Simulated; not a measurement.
# Mo2Co6, LDA: a self-consistent calculation at fixed positions

Program: an electronic-structure code (development build), plane waves with its own PAW datasets. The cell is strained, with displaced atoms. It was generated, and needn't be a real material.

## Input

Lengths are in Å, energies in eV and positions fractional. Keys for the starting density, mixing and convergence are left out.

```yaml
crystal:
  lattice:
    - [5.398117, 0.038388, -0.105726]
    - [-2.665813, 4.258359, 0.121498]
    - [-0.084847, 0.063601, 4.149166]
  atoms:
    - { symbol: Mo, position: [0.279777, 0.628515, 0.194857] }
    - { symbol: Mo, position: [0.704675, 0.322874, 0.724775] }
    - { symbol: Co, position: [0.853857, 0.667291, 0.270825] }
    - { symbol: Co, position: [0.150915, 0.825493, 0.741331] }
    - { symbol: Co, position: [0.30172, 0.103718, 0.265193] }
    - { symbol: Co, position: [0.132013, 0.334124, 0.796432] }
    - { symbol: Co, position: [0.854192, 0.151443, 0.24104] }
    - { symbol: Co, position: [0.624523, 0.833382, 0.724877] }
kpoints:
  mp_grid: { grid: [4, 4, 4], shift: [0.0, 0.5, 0.5] }
magnetization:
  spin_polarized: false
scf:
  occupations: { method: gaussian, width: 0.0408 }
  lower_state_search: "off"
hamiltonian:
  pseudopotentials: { kind: paw }
  xc: lda
basis:
  ecutwfc: 420
```

## Result

- Free energy: -40060.3825 eV per cell, -5007.5478 eV per atom (its zero depends on the PAW datasets)
- Energy extrapolated to zero smearing: -40060.3786 eV per cell
- Valence electrons: 130
- k-points at the start of the run: 32
- Spin: not polarised

Electrons near each atom are the smooth valence density's integral over a sphere (radii in Å: Mo 1.40, Co 1.39). The spheres may overlap, only waves up to 11 Å⁻¹ are summed, and the values aren't ionic charges.

| Atom | Electrons |
|---|---|
| Mo 1 | 13.26 |
| Mo 2 | 13.02 |
| Co 3 | 17.18 |
| Co 4 | 17.34 |
| Co 5 | 17.11 |
| Co 6 | 17.59 |
| Co 7 | 17.33 |
| Co 8 | 17.13 |

Long-wave Fourier components of the smooth valence density, as its integral over the cell times exp(-iG·r), in electrons:

| h k l | d, Å | Re | Im |
|---|---|---|---|
| 1 0 0 | 4.595 | 16.5 | -3.28 |
| 1 -1 0 | 4.530 | -6.42 | 3.23 |
| 0 1 0 | 4.276 | 7.76 | 3.15 |
| 0 0 1 | 4.145 | 0.49 | -0.14 |
| 1 -1 -1 | 3.139 | 11.8 | 14.5 |
| 1 0 -1 | 3.105 | -0.58 | -1.61 |
| 1 0 1 | 3.052 | 7.07 | -12.5 |
| 0 1 1 | 3.025 | -10.7 | -7.32 |
| 1 -1 1 | 2.984 | -13.8 | 2.91 |
| 0 1 -1 | 2.930 | 2.56 | -0.24 |
| 2 -1 0 | 2.697 | -10.8 | -2.20 |
| 1 1 0 | 2.537 | -8.83 | -6.67 |
| 1 -2 0 | 2.504 | -12.2 | -4.11 |
| 2 -1 -1 | 2.304 | -3.77 | 4.18 |

This state isn't known to be the ground state.
